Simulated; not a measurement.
# Cu4O6Cd4, PBE +U: a self-consistent calculation at fixed positions

Program: an electronic-structure code (development build), plane waves with its own PAW datasets. The cell is a known structure type with other elements put in, at an estimated volume. It was generated, and needn't be a real material.

## Input

Lengths are in Å, energies in eV and positions fractional. Keys for the starting density, mixing and convergence are left out.

```yaml
crystal:
  lattice:
    - [0.0, 6.0666346, 0.0]
    - [6.0666346, 0.0, 0.0]
    - [3.0333178, 3.0333178, -5.50766398]
  atoms:
    - { symbol: Cu, position: [0.5, 0.5, 0.0], spin: 1.0 }
    - { symbol: Cu, position: [0.5, 0.0, 0.5], spin: -1.0 }
    - { symbol: Cu, position: [0.0, 0.5, 0.0], spin: 1.0 }
    - { symbol: Cu, position: [0.5, 0.5, 0.5], spin: -1.0 }
    - { symbol: O, position: [0.394, 0.144, 0.712] }
    - { symbol: O, position: [0.144, 0.394, 0.212] }
    - { symbol: O, position: [0.606, 0.856, 0.288] }
    - { symbol: O, position: [0.856, 0.606, 0.788] }
    - { symbol: Cd, position: [0.0, 0.0, 0.0] }
    - { symbol: Cd, position: [0.0, 0.5, 0.5] }
    - { symbol: Cd, position: [0.5, 0.0, 0.0] }
    - { symbol: Cd, position: [0.0, 0.0, 0.5] }
    - { symbol: O, position: [0.625, 0.375, 0.25] }
    - { symbol: O, position: [0.375, 0.625, 0.75] }
kpoints:
  mp_grid: { grid: [4, 4, 3], shift: [0.0, 0.0, 0.0] }
magnetization:
  spin_polarized: true
scf:
  occupations: { method: fermi_dirac, width: 0.0377 }
hamiltonian:
  pseudopotentials: { kind: paw }
  xc: pbe
  hubbard:
    projectors: all-electron-ortho-atomic
    sites: [{ species: Cu, l: d, u: 7.5, j: 0.81 }]
basis:
  ecutwfc: 420
```

## Result

- Free energy: -62909.1750 eV per cell, -4493.5125 eV per atom (its zero depends on the PAW datasets)
- Energy extrapolated to zero smearing: -62909.1703 eV per cell
- Valence electrons: 192
- k-points at the start of the run: 26
- Spin: collinear
- Total spin moment of the cell: about 0.0 μB

Electrons near each atom are the smooth valence density's integral over a sphere (radii in Å: Cu 1.40, O 0.95, Cd 1.40). The spheres may overlap, only waves up to 11 Å⁻¹ are summed, and the values aren't ionic charges. The spin moments are the program's own, from other spheres that don't overlap.

| Atom | Electrons | Spin moment, μB |
|---|---|---|
| Cu 1 | 19.02 | 0.38 |
| Cu 2 | 19.02 | -0.39 |
| Cu 3 | 19.02 | 0.39 |
| Cu 4 | 19.02 | -0.38 |
| O 5 | 5.63 | -0.10 |
| O 6 | 5.63 | 0.10 |
| O 7 | 5.63 | -0.10 |
| O 8 | 5.63 | 0.10 |
| Cd 9 | 18.73 | 0.00 |
| Cd 10 | 18.73 | 0.00 |
| Cd 11 | 18.73 | 0.00 |
| Cd 12 | 18.73 | 0.00 |
| O 13 | 5.58 | 0.00 |
| O 14 | 5.58 | 0.00 |

Long-wave Fourier components of the smooth valence density, as its integral over the cell times exp(-iG·r), in electrons:

| h k l | d, Å | Re | Im |
|---|---|---|---|
| 0 1 0 | 5.314 | -9.58 | 0.00 |
| 1 0 0 | 5.314 | -9.58 | 0.00 |
| 0 1 1 | 5.314 | -9.57 | 0.00 |
| 1 0 1 | 5.314 | 9.57 | 0.00 |
| 1 1 0 | 3.384 | -8.92 | 0.00 |
| 1 1 2 | 3.384 | 8.93 | 0.00 |
| 1 -1 1 | 3.384 | 8.93 | 0.00 |
| 1 -1 -1 | 3.384 | -8.93 | 0.00 |
| 0 1 2 | 3.141 | 0.04 | 0.00 |
| 0 1 -1 | 3.141 | 0.04 | 0.00 |
| 1 0 2 | 3.141 | 0.04 | 0.00 |
| 1 0 -1 | 3.141 | -0.04 | 0.00 |
| 0 2 1 | 3.033 | 27.0 | 0.00 |
| 2 0 1 | 3.033 | -27.0 | 0.00 |

This state isn't known to be the ground state.
